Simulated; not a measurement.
# La3Ni2N3B2, r2SCAN: a self-consistent calculation at fixed positions

Program: an electronic-structure code (development build), plane waves with its own PAW datasets. The cell is strained, with displaced atoms. It was generated, and needn't be a real material.

## Input

Lengths are in Å, energies in eV and positions fractional. Keys for the starting density, mixing and convergence are left out.

```yaml
crystal:
  lattice:
    - [-0.065885, 3.741414, -0.006112]
    - [3.907985, -0.065885, -0.046265]
    - [2.048591, 1.854613, -10.184452]
  atoms:
    - { symbol: La, position: [0.417862, 0.336741, 0.250142] }
    - { symbol: La, position: [0.638273, 0.647352, 0.728617] }
    - { symbol: Ni, position: [0.248913, 0.739317, 0.500858] }
    - { symbol: Ni, position: [0.723232, 0.247677, 0.485559] }
    - { symbol: "N", position: [0.160553, 0.151544, 0.756911] }
    - { symbol: "N", position: [0.865989, 0.840286, 0.258914] }
    - { symbol: La, position: [0.005433, 0.067512, 0.004541] }
    - { symbol: "N", position: [0.527089, 0.498772, 0.98985] }
    - { symbol: B, position: [0.206033, 0.158151, 0.628099] }
    - { symbol: B, position: [0.81801, 0.826666, 0.385531] }
kpoints:
  mp_grid: { grid: [5, 5, 2], shift: [0.0, 0.0, 0.0] }
magnetization:
  spin_polarized: false
scf:
  occupations: { method: fermi_dirac }
  lower_state_search: "off"
hamiltonian:
  pseudopotentials: { kind: paw }
  xc: r2scan
basis:
  ecutwfc: 500
```

## Result

- Free energy: -31961.9407 eV per cell, -3196.1941 eV per atom (its zero depends on the PAW datasets)
- Energy extrapolated to zero smearing: -31961.8631 eV per cell
- Valence electrons: 90
- k-points at the start of the run: 26
- Spin: not polarised

Electrons near each atom are the smooth valence density's integral over a sphere (radii in Å: La 1.40, Ni 1.38, N 1.02, B 1.15). The spheres may overlap, only waves up to 11 Å⁻¹ are summed, and the values aren't ionic charges.

| Atom | Electrons |
|---|---|
| La 1 | 8.31 |
| La 2 | 8.28 |
| Ni 3 | 17.80 |
| Ni 4 | 17.82 |
| N 5 | 5.17 |
| N 6 | 5.20 |
| La 7 | 8.28 |
| N 8 | 4.74 |
| B 9 | 3.66 |
| B 10 | 3.86 |

Long-wave Fourier components of the smooth valence density, as its integral over the cell times exp(-iG·r), in electrons:

| h k l | d, Å | Re | Im |
|---|---|---|---|
| 0 0 1 | 10.156 | -25.6 | -1.37 |
| 0 0 2 | 5.078 | 21.0 | 1.84 |
| 0 1 1 | 3.853 | -1.13 | -4.09 |
| 0 1 0 | 3.818 | 0.29 | -2.52 |
| 1 0 1 | 3.680 | 6.57 | 0.27 |
| 1 0 0 | 3.675 | -3.21 | 1.27 |
| 0 1 2 | 3.419 | 1.99 | -0.92 |
| 0 0 3 | 3.385 | -15.5 | -3.16 |
| 0 1 -1 | 3.348 | 1.66 | -2.50 |
| 1 0 2 | 3.279 | -3.49 | -0.18 |
| 1 0 -1 | 3.268 | -0.67 | -0.33 |
| 0 1 3 | 2.850 | -1.36 | -1.26 |
| 0 1 -2 | 2.782 | -1.70 | -1.20 |
| 1 0 3 | 2.757 | 6.20 | 1.58 |

This state isn't known to be the ground state.
